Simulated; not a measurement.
# Cd2As2Ca, r2SCAN: a self-consistent calculation at fixed positions

Program: an electronic-structure code (development build), plane waves with its own PAW datasets. The cell is a crystal's, with a point defect. It was generated, and needn't be a real material.

## Input

Lengths are in Å, energies in eV and positions fractional. Keys for the starting density, mixing and convergence are left out.

```yaml
crystal:
  lattice:
    - [4.488379, -0.007102, 0.027323]
    - [-2.25034, 3.855799, -0.017936]
    - [0.044703, -0.008075, 7.294206]
  atoms:
    - { symbol: Cd, position: [0.30497, 0.684696, 0.276718] }
    - { symbol: As, position: [0.699687, 0.377593, 0.762376] }
    - { symbol: Cd, position: [0.31773, 0.659499, 0.632097] }
    - { symbol: As, position: [0.712917, 0.400465, 0.366671] }
    - { symbol: Ca, position: [0.005854, 0.974324, 0.981453] }
kpoints:
  mp_grid: { grid: [5, 5, 3], shift: [0.0, 0.0, 0.0] }
magnetization:
  spin_polarized: false
scf:
  occupations: { method: fermi_dirac, width: 0.1068 }
  lower_state_search: "off"
hamiltonian:
  pseudopotentials: { kind: paw }
  xc: r2scan
basis:
  ecutwfc: 500
```

## Result

- Free energy: -28088.1697 eV per cell, -5617.6339 eV per atom (its zero depends on the PAW datasets)
- Energy extrapolated to zero smearing: -28088.1436 eV per cell
- Valence electrons: 80
- k-points at the start of the run: 38
- Spin: not polarised

Electrons near each atom are the smooth valence density's integral over a sphere (radii in Å: Cd 1.40, As 1.40, Ca 1.40). The spheres may overlap, only waves up to 11 Å⁻¹ are summed, and the values aren't ionic charges.

| Atom | Electrons |
|---|---|
| Cd 1 | 18.96 |
| As 2 | 14.14 |
| Cd 3 | 18.77 |
| As 4 | 14.04 |
| Ca 5 | 8.38 |

Long-wave Fourier components of the smooth valence density, as its integral over the cell times exp(-iG·r), in electrons:

| h k l | d, Å | Re | Im |
|---|---|---|---|
| 0 0 1 | 7.294 | -15.1 | -0.05 |
| 1 -1 0 | 3.883 | -22.8 | 1.06 |
| 1 0 0 | 3.873 | -11.3 | -6.51 |
| 0 1 0 | 3.852 | -25.7 | 13.4 |
| 0 0 2 | 3.647 | -21.7 | 4.48 |
| 1 -1 1 | 3.445 | 18.9 | -1.53 |
| 1 0 1 | 3.434 | 6.16 | 4.39 |
| 1 -1 -1 | 3.411 | 12.1 | -8.81 |
| 0 1 -1 | 3.409 | 10.6 | -5.22 |
| 1 0 -1 | 3.407 | 18.5 | 5.11 |
| 0 1 1 | 3.403 | 24.3 | -6.44 |
| 1 -1 2 | 2.674 | 35.9 | 0.05 |
| 1 0 2 | 2.668 | -5.35 | 4.43 |
| 0 1 -2 | 2.651 | 4.57 | -1.58 |

This state isn't known to be the ground state.
